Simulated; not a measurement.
# S4Ti2Li2, r2SCAN +U: a self-consistent calculation at fixed positions

Program: an electronic-structure code (development build), plane waves with its own PAW datasets. The cell is a known structure type with other elements put in, at an estimated volume. It was generated, and needn't be a real material.

## Input

Lengths are in Å, energies in eV and positions fractional. Keys for the starting density, mixing and convergence are left out.

```yaml
crystal:
  lattice:
    - [1.60807827, 2.78526961, 0.0]
    - [-1.60807827, 2.78526961, 0.0]
    - [0.0, 0.0, 14.21733806]
  atoms:
    - { symbol: S, position: [0.3333, 0.3334, 0.141] }
    - { symbol: S, position: [0.6666, 0.6667, 0.641] }
    - { symbol: S, position: [0.3333, 0.3334, 0.359] }
    - { symbol: S, position: [0.6667, 0.6667, 0.859] }
    - { symbol: Ti, position: [0.0, 0.0, 0.25], spin: 1.0 }
    - { symbol: Ti, position: [0.0, 0.0, 0.75], spin: -1.0 }
    - { symbol: Li, position: [0.0, 0.0, 0.0] }
    - { symbol: Li, position: [0.0, 0.0, 0.5] }
kpoints:
  mp_grid: { grid: [6, 6, 2], shift: [0.0, 0.0, 0.5] }
magnetization:
  spin_polarized: true
scf:
  occupations: { method: fermi_dirac }
hamiltonian:
  pseudopotentials: { kind: paw }
  xc: r2scan
  hubbard:
    projectors: all-electron-ortho-atomic
    sites: [{ species: Ti, l: d, u_eff: 5.32 }]
basis:
  ecutwfc: 500
```

## Result

- Free energy: -9044.9430 eV per cell, -1130.6179 eV per atom (its zero depends on the PAW datasets)
- Energy extrapolated to zero smearing: -9044.9430 eV per cell
- Valence electrons: 54
- k-points at the start of the run: 21
- Spin: collinear
- Total spin moment of the cell: about 0.0 μB

Electrons near each atom are the smooth valence density's integral over a sphere (radii in Å: S 1.32, Ti 1.40, Li 1.40). The spheres may overlap, only waves up to 11 Å⁻¹ are summed, and the values aren't ionic charges. The spin moments are the program's own, from other spheres that don't overlap.

| Atom | Electrons | Spin moment, μB |
|---|---|---|
| S 1 | 5.60 | -0.05 |
| S 2 | 5.60 | 0.05 |
| S 3 | 5.60 | -0.05 |
| S 4 | 5.60 | 0.05 |
| Ti 5 | 11.16 | 0.83 |
| Ti 6 | 11.16 | -0.83 |
| Li 7 | 2.52 | 0.00 |
| Li 8 | 2.52 | 0.00 |

Long-wave Fourier components of the smooth valence density, as the integral over the cell of the density times exp(-iG·r), in electrons:

| h k l | d, Å | Re | Im |
|---|---|---|---|
| 0 0 2 | 7.109 | -20.4 | 0.00 |
| 0 0 4 | 3.554 | 7.27 | 0.00 |
| 0 1 0 | 2.785 | 12.6 | 0.00 |
| 1 0 0 | 2.785 | 12.6 | 0.00 |
| 1 1 0 | 2.785 | 12.6 | 0.00 |
| 0 1 1 | 2.733 | -6.19 | 0.00 |
| 0 1 -1 | 2.733 | 6.19 | 0.00 |
| 1 0 1 | 2.733 | -6.19 | 0.00 |
| 1 0 -1 | 2.733 | 6.19 | 0.00 |
| 1 1 1 | 2.733 | 6.19 | 0.00 |
| 1 1 -1 | 2.733 | -6.19 | 0.00 |
| 0 1 2 | 2.593 | -8.70 | 0.00 |
| 0 1 -2 | 2.593 | -8.70 | 0.00 |
| 1 0 2 | 2.593 | -8.70 | 0.00 |

This state isn't known to be the ground state.
